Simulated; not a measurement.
# Be4C2, a composed functional: a self-consistent calculation at fixed positions

Program: an electronic-structure code (development build), plane waves with its own PAW datasets. The cell is strained, with displaced atoms. It was generated, and needn't be a real material.

## Input

Lengths are in Å, energies in eV and positions fractional. Keys for the starting density, mixing and convergence are left out.

```yaml
crystal:
  lattice:
    - [-4.449, 2.223683, 2.197624]
    - [2.234338, -0.076766, 2.294066]
    - [2.182594, 2.164893, -0.025022]
  atoms:
    - { symbol: Be, position: [0.121832, 0.387462, 0.372354] }
    - { symbol: Be, position: [0.627003, 0.87173, 0.881842] }
    - { symbol: Be, position: [0.375423, 0.117419, 0.118291] }
    - { symbol: Be, position: [0.867585, 0.622117, 0.624378] }
    - { symbol: C, position: [0.98758, 0.986413, 0.005063] }
    - { symbol: C, position: [0.49381, 0.494026, 0.498055] }
kpoints:
  mp_grid: { grid: [4, 6, 7], shift: [0.0, 0.0, 0.0] }
magnetization:
  spin_polarized: false
scf:
  occupations: { method: tetrahedron }
  lower_state_search: "off"
hamiltonian:
  pseudopotentials: { kind: paw }
  xc:
    exchange: { pbe: { weight: 1.0, kappa: 1.278, mu: 0.1673 } }
    correlation: pbesol
total_charge: 1
basis:
  ecutwfc: 420
```

## Result

- Free energy: -876.9177 eV per cell, -146.1530 eV per atom (its zero depends on the PAW datasets)
- Valence electrons: 15
- k-points at the start of the run: 86
- Spin: not polarised

Electrons near each atom are the smooth valence density's integral over a sphere (radii in Å: Be 1.31, C 1.06). The spheres may overlap, only waves up to 11 Å⁻¹ are summed, and the values aren't ionic charges.

| Atom | Electrons |
|---|---|
| Be 1 | 2.54 |
| Be 2 | 2.66 |
| Be 3 | 2.55 |
| Be 4 | 2.65 |
| C 5 | 3.84 |
| C 6 | 3.85 |

Long-wave Fourier components of the smooth valence density, as its integral over the cell times exp(-iG·r), in electrons:

| h k l | d, Å | Re | Im |
|---|---|---|---|
| 1 0 0 | 5.109 | -0.03 | 0.21 |
| 0 1 0 | 2.777 | -0.03 | 0.17 |
| 0 0 1 | 2.661 | 0.03 | -0.09 |
| 1 -1 -1 | 2.656 | -0.02 | 0.02 |
| 1 -1 0 | 2.648 | 4.13 | -0.02 |
| 1 0 -1 | 2.566 | 3.92 | 0.28 |
| 2 0 0 | 2.555 | 3.84 | 0.47 |
| 0 1 1 | 2.528 | 3.92 | 0.21 |
| 1 1 0 | 2.275 | 2.35 | 0.40 |
| 2 -1 -1 | 2.216 | 2.33 | 0.20 |
| 1 0 1 | 2.197 | 2.32 | 0.14 |
| 2 -1 0 | 2.075 | -0.02 | 0.07 |
| 2 0 -1 | 2.045 | 0.00 | 0.17 |
| 1 1 1 | 2.009 | -0.02 | 0.06 |

This state isn't known to be the ground state.
